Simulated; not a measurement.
# LaO6Ba2Ru, PBE +U: a self-consistent calculation at fixed positions

Program: an electronic-structure code (development build), plane waves with its own PAW datasets. The cell is a slab in vacuum. It was generated, and needn't be a real material.

## Input

Lengths are in Å, energies in eV and positions fractional. Keys for the starting density, mixing and convergence are left out.

```yaml
crystal:
  lattice:
    - [5.940017, 0.0, 0.0]
    - [-2.943175, -5.163038, 0.0]
    - [0.0, 0.0, 20.70495437]
  atoms:
    - { symbol: La, position: [0.779249, 0.704958, 0.58947024] }
    - { symbol: O, position: [0.945705, 0.511225, 0.51881318] }
    - { symbol: O, position: [0.310143, 0.245193, 0.42459208] }
    - { symbol: O, position: [0.302051, 0.68644, 0.42612966] }
    - { symbol: O, position: [0.944855, 0.043074, 0.51721659] }
    - { symbol: Ba, position: [0.796523, 0.698672, 0.41664418] }
    - { symbol: Ba, position: [0.465482, 0.06178, 0.52742468] }
    - { symbol: Ru, position: [0.127059, 0.381553, 0.47327827] }
    - { symbol: O, position: [0.408302, 0.503294, 0.53171675] }
    - { symbol: O, position: [0.862784, 0.24298, 0.41052976] }
kpoints:
  mp_grid: { grid: [4, 4, 1], shift: [0.0, 0.5, 0.0] }
magnetization:
  spin_polarized: true
scf:
  occupations: { method: fermi_dirac }
hamiltonian:
  pseudopotentials: { kind: paw }
  xc: pbe
  hubbard:
    projectors: all-electron-ortho-atomic
    sites: [{ species: Ru, l: d, u_eff: 1.48 }]
efield:
  axis: 3
  dipole_correction: true
  amplitude: 0.215
basis:
  ecutwfc: 420
```

## Result

- Free energy: -27433.7741 eV per cell, -2743.3774 eV per atom (its zero depends on the PAW datasets)
- Energy extrapolated to zero smearing: -27433.6952 eV per cell
- Valence electrons: 83
- k-points at the start of the run: 8
- Spin: collinear
- Total spin moment of the cell: about -2.7 μB

Electrons near each atom are the smooth valence density's integral over a sphere (radii in Å: La 1.40, O 0.95, Ba 1.40, Ru 1.40). The spheres may overlap, only waves up to 11 Å⁻¹ are summed, and the values aren't ionic charges. The spin moments are the program's own, from other spheres that don't overlap.

| Atom | Electrons | Spin moment, μB |
|---|---|---|
| La 1 | 8.35 | -0.04 |
| O 2 | 5.73 | -0.04 |
| O 3 | 5.58 | -0.12 |
| O 4 | 5.60 | -0.17 |
| O 5 | 5.68 | -0.02 |
| Ba 6 | 7.33 | -0.01 |
| Ba 7 | 7.37 | -0.01 |
| Ru 8 | 16.40 | -1.09 |
| O 9 | 5.71 | -0.02 |
| O 10 | 5.56 | -0.22 |

Eigenvalues of the Hubbard occupation matrices (spin up; spin down):

- Ru 8 4d: 0.43 0.46 0.47 0.48 0.48; 0.51 0.51 0.88 0.89 0.94

Long-wave Fourier components of the smooth valence density, as the integral over the cell of the density times exp(-iG·r), in electrons:

| h k l | d, Å | Re | Im |
|---|---|---|---|
| 0 0 1 | 20.705 | -76.1 | -6.36 |
| 0 0 2 | 10.352 | 58.1 | 11.0 |
| 0 0 3 | 6.902 | -35.3 | -12.3 |
| 0 0 4 | 5.176 | 14.4 | 9.78 |
| 0 1 0 | 5.163 | -15.1 | -5.17 |
| 1 0 0 | 5.160 | 11.4 | -2.84 |
| 1 -1 0 | 5.137 | 6.97 | 11.7 |
| 0 1 1 | 5.010 | 9.22 | 7.97 |
| 0 1 -1 | 5.010 | 18.9 | 3.88 |
| 1 0 1 | 5.007 | -15.1 | 1.44 |
| 1 0 -1 | 5.007 | -6.43 | 6.76 |
| 1 -1 1 | 4.986 | -1.16 | -9.17 |
| 1 -1 -1 | 4.986 | -10.3 | -14.2 |
| 0 1 2 | 4.620 | -3.26 | -11.5 |

This state isn't known to be the ground state.
